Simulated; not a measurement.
# Cu2O4Ag2, PBE +U: a self-consistent calculation at fixed positions

Program: an electronic-structure code (development build), plane waves with its own PAW datasets. The cell is strained, with displaced atoms. It was generated, and needn't be a real material.

## Input

Lengths are in Å, energies in eV and positions fractional. Keys for the starting density, mixing and convergence are left out.

```yaml
crystal:
  lattice:
    - [1.534809, 2.594999, 0.083117]
    - [-1.486475, 2.567093, 0.132898]
    - [-0.203042, 0.508674, 12.480761]
  atoms:
    - { symbol: Cu, position: [0.86543, 0.05794, 0.994865], spin: 1.0 }
    - { symbol: Cu, position: [0.037248, 0.046338, 0.505214], spin: 1.0 }
    - { symbol: O, position: [0.263541, 0.29407, 0.100014] }
    - { symbol: O, position: [0.567191, 0.749835, 0.584132] }
    - { symbol: O, position: [0.312763, 0.310335, 0.410125] }
    - { symbol: O, position: [0.647215, 0.758572, 0.906427] }
    - { symbol: Ag, position: [0.416902, 0.38134, 0.243622] }
    - { symbol: Ag, position: [0.713365, 0.697344, 0.752885] }
kpoints:
  mp_grid: { grid: [7, 7, 2], shift: [0.0, 0.0, 0.0] }
magnetization:
  spin_polarized: true
scf:
  occupations: { method: fermi_dirac }
hamiltonian:
  pseudopotentials: { kind: paw }
  xc: pbe
  hubbard:
    projectors: all-electron-ortho-atomic
    sites: [{ species: Cu, l: d, u: 2.45, j: 0.91 }]
basis:
  ecutwfc: 420
```

## Result

- Free energy: -30690.8805 eV per cell, -3836.3601 eV per atom (its zero depends on the PAW datasets)
- Energy extrapolated to zero smearing: -30690.8096 eV per cell
- Valence electrons: 100
- k-points at the start of the run: 50
- Spin: collinear
- Total spin moment of the cell: about 3.1 μB

Electrons near each atom are the smooth valence density's integral over a sphere (radii in Å: Cu 1.40, O 0.95, Ag 1.40). The spheres may overlap, only waves up to 11 Å⁻¹ are summed, and the values aren't ionic charges. The spin moments are the program's own, from other spheres that don't overlap.

| Atom | Electrons | Spin moment, μB |
|---|---|---|
| Cu 1 | 18.88 | 0.70 |
| Cu 2 | 19.60 | 0.65 |
| O 3 | 5.57 | 0.41 |
| O 4 | 5.67 | 0.28 |
| O 5 | 5.59 | 0.36 |
| O 6 | 5.67 | 0.33 |
| Ag 7 | 18.21 | 0.08 |
| Ag 8 | 18.21 | 0.05 |

Long-wave Fourier components of the smooth valence density, as the integral over the cell of the density times exp(-iG·r), in electrons:

| h k l | d, Å | Re | Im |
|---|---|---|---|
| 0 0 1 | 12.443 | 0.68 | 0.84 |
| 0 0 2 | 6.222 | 10.2 | -0.73 |
| 0 0 3 | 4.148 | -4.47 | 3.24 |
| 0 0 4 | 3.111 | 42.5 | 1.29 |
| 1 0 0 | 2.628 | 1.76 | 9.50 |
| 0 1 0 | 2.582 | 11.2 | -5.16 |
| 1 0 1 | 2.578 | -25.8 | 19.8 |
| 1 1 0 | 2.574 | 5.94 | 2.54 |
| 1 0 -1 | 2.565 | 20.8 | 8.54 |
| 0 1 1 | 2.564 | -26.1 | 5.72 |
| 1 1 1 | 2.563 | 20.1 | 2.41 |
| 0 1 -1 | 2.493 | 25.1 | -7.80 |
| 0 0 5 | 2.489 | 2.58 | 5.86 |
| 1 1 -1 | 2.480 | -22.7 | 23.5 |

This state isn't known to be the ground state.
